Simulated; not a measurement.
# Li2GePd, r2SCAN0: a self-consistent calculation at fixed positions

Program: an electronic-structure code (development build), plane waves with its own PAW datasets. The cell is a known structure type with other elements put in, at an estimated volume. It was generated, and needn't be a real material.

## Input

Lengths are in Å, energies in eV and positions fractional. Keys for the starting density, mixing and convergence are left out.

```yaml
crystal:
  lattice:
    - [0.0, 2.98245024, 2.98245024]
    - [2.98245024, 0.0, 2.98245024]
    - [2.98245024, 2.98245024, 0.0]
  atoms:
    - { symbol: Li, position: [0.25, 0.25, 0.25] }
    - { symbol: Li, position: [0.5, 0.5, 0.5] }
    - { symbol: Ge, position: [0.0, 0.0, 0.0] }
    - { symbol: Pd, position: [0.75, 0.75, 0.75], spin: 0.7 }
  symmetry: { detect: false, time_reversal: true }
kpoints:
  mp_grid: { grid: [3, 3, 3], shift: [0, 0, 0] }
magnetization:
  spin_polarized: true
scf:
  occupations: { method: fermi_dirac, width: 0.0941 }
hamiltonian:
  pseudopotentials: { kind: paw }
  xc: r2scan0
basis:
  ecutwfc: 500
```

## Result

The hybrid ran on the mesh above. Its free energy and density were then corrected to a 5×5×5 mesh, by adding the change that an r2SCAN run showed between the two meshes.

- Free energy: -11699.0395 eV per cell, -2924.7599 eV per atom (its zero depends on the PAW datasets)
- Valence electrons: 38
- k-points at the start of the run: 14
- Spin: collinear
- Total spin moment of the cell: about 0.3 μB

Electrons near each atom are the smooth valence density's integral over a sphere (radii in Å: Li 1.40, Ge 1.40, Pd 1.40). The spheres may overlap, only waves up to 11 Å⁻¹ are summed, and the values aren't ionic charges. The spin moments are the program's own, from other spheres that don't overlap.

| Atom | Electrons | Spin moment, μB |
|---|---|---|
| Li 1 | 3.08 | 0.02 |
| Li 2 | 3.04 | 0.02 |
| Ge 3 | 13.12 | 0.07 |
| Pd 4 | 17.56 | 0.07 |

Long-wave Fourier components of the smooth valence density, as the integral over the cell of the density times exp(-iG·r), in electrons:

| h k l | d, Å | Re | Im |
|---|---|---|---|
| 0 0 1 | 3.444 | 8.37 | 10.9 |
| 0 1 0 | 3.444 | 8.37 | 10.9 |
| 1 0 0 | 3.444 | 8.37 | 10.9 |
| 1 1 1 | 3.444 | 8.37 | -10.9 |
| 0 1 1 | 2.982 | -2.00 | 0.00 |
| 1 0 1 | 2.982 | -2.01 | 0.01 |
| 1 1 0 | 2.982 | -2.01 | -0.01 |
| 0 1 -1 | 2.109 | 18.6 | 0.00 |
| 1 0 -1 | 2.109 | 18.6 | 0.00 |
| 1 1 2 | 2.109 | 18.6 | 0.00 |
| 1 -1 0 | 2.109 | 18.6 | 0.00 |
| 1 2 1 | 2.109 | 18.6 | 0.00 |
| 2 1 1 | 2.109 | 18.6 | 0.00 |
| 0 1 2 | 1.798 | 5.25 | -4.77 |

This state isn't known to be the ground state. The atoms' spin moments are those before the correction to the finer mesh.
